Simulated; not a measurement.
# Be2Cl4, a composed functional: a self-consistent calculation at fixed positions

Program: an electronic-structure code (development build), plane waves with its own PAW datasets. The cell is a known structure type with other elements put in, at an estimated volume. It was generated, and needn't be a real material.

## Input

Lengths are in Å, energies in eV and positions fractional. Keys for the starting density, mixing and convergence are left out.

```yaml
crystal:
  lattice:
    - [3.445156, 0.0, 0.0]
    - [-1.722578, 2.983595, 0.0]
    - [0.0, 0.0, 11.107379]
  atoms:
    - { symbol: Be, position: [0.33333, 0.66667, 0.0] }
    - { symbol: Be, position: [0.66666, 0.33333, 0.5] }
    - { symbol: Cl, position: [0.33333, 0.66667, 0.375] }
    - { symbol: Cl, position: [0.66666, 0.33333, 0.875] }
    - { symbol: Cl, position: [0.0, 0.0, 0.625] }
    - { symbol: Cl, position: [0.0, 0.0, 0.125] }
kpoints:
  mp_grid: { grid: [6, 6, 2], shift: [0.0, 0.0, 0.0] }
magnetization:
  spin_polarized: false
scf:
  occupations: { method: fermi_dirac }
  lower_state_search: "off"
hamiltonian:
  pseudopotentials: { kind: paw }
  xc: { exchange: { slater: 0.4, b88: 0.6 }, correlation: lyp }
basis:
  ecutwfc: 420
```

## Result

- Free energy: -4432.1137 eV per cell, -738.6856 eV per atom (its zero depends on the PAW datasets)
- Energy extrapolated to zero smearing: -4432.1137 eV per cell
- Valence electrons: 32
- k-points at the start of the run: 14
- Spin: not polarised

Electrons near each atom are the smooth valence density's integral over a sphere (radii in Å: Be 1.31, Cl 1.28). The spheres may overlap, only waves up to 11 Å⁻¹ are summed, and the values aren't ionic charges.

| Atom | Electrons |
|---|---|
| Be 1 | 1.38 |
| Be 2 | 1.38 |
| Cl 3 | 6.17 |
| Cl 4 | 6.17 |
| Cl 5 | 6.17 |
| Cl 6 | 6.17 |

Long-wave Fourier components of the smooth valence density, as its integral over the cell times exp(-iG·r), in electrons:

| h k l | d, Å | Re | Im |
|---|---|---|---|
| 0 0 2 | 5.554 | 2.39 | 0.00 |
| 0 1 0 | 2.984 | 3.10 | 0.00 |
| 1 0 0 | 2.984 | 3.10 | 0.00 |
| 1 -1 0 | 2.984 | 3.10 | 0.00 |
| 0 1 1 | 2.881 | 4.01 | -3.49 |
| 0 1 -1 | 2.881 | -4.01 | -3.49 |
| 1 0 1 | 2.881 | -4.01 | 3.49 |
| 1 0 -1 | 2.881 | 4.01 | 3.49 |
| 1 -1 1 | 2.881 | 4.01 | -3.49 |
| 1 -1 -1 | 2.881 | -4.01 | -3.49 |
| 0 0 4 | 2.777 | -11.8 | 0.00 |
| 0 1 2 | 2.628 | -0.18 | -8.45 |
| 0 1 -2 | 2.628 | -0.18 | 8.45 |
| 1 0 2 | 2.628 | -0.18 | -8.45 |

This state isn't known to be the ground state.
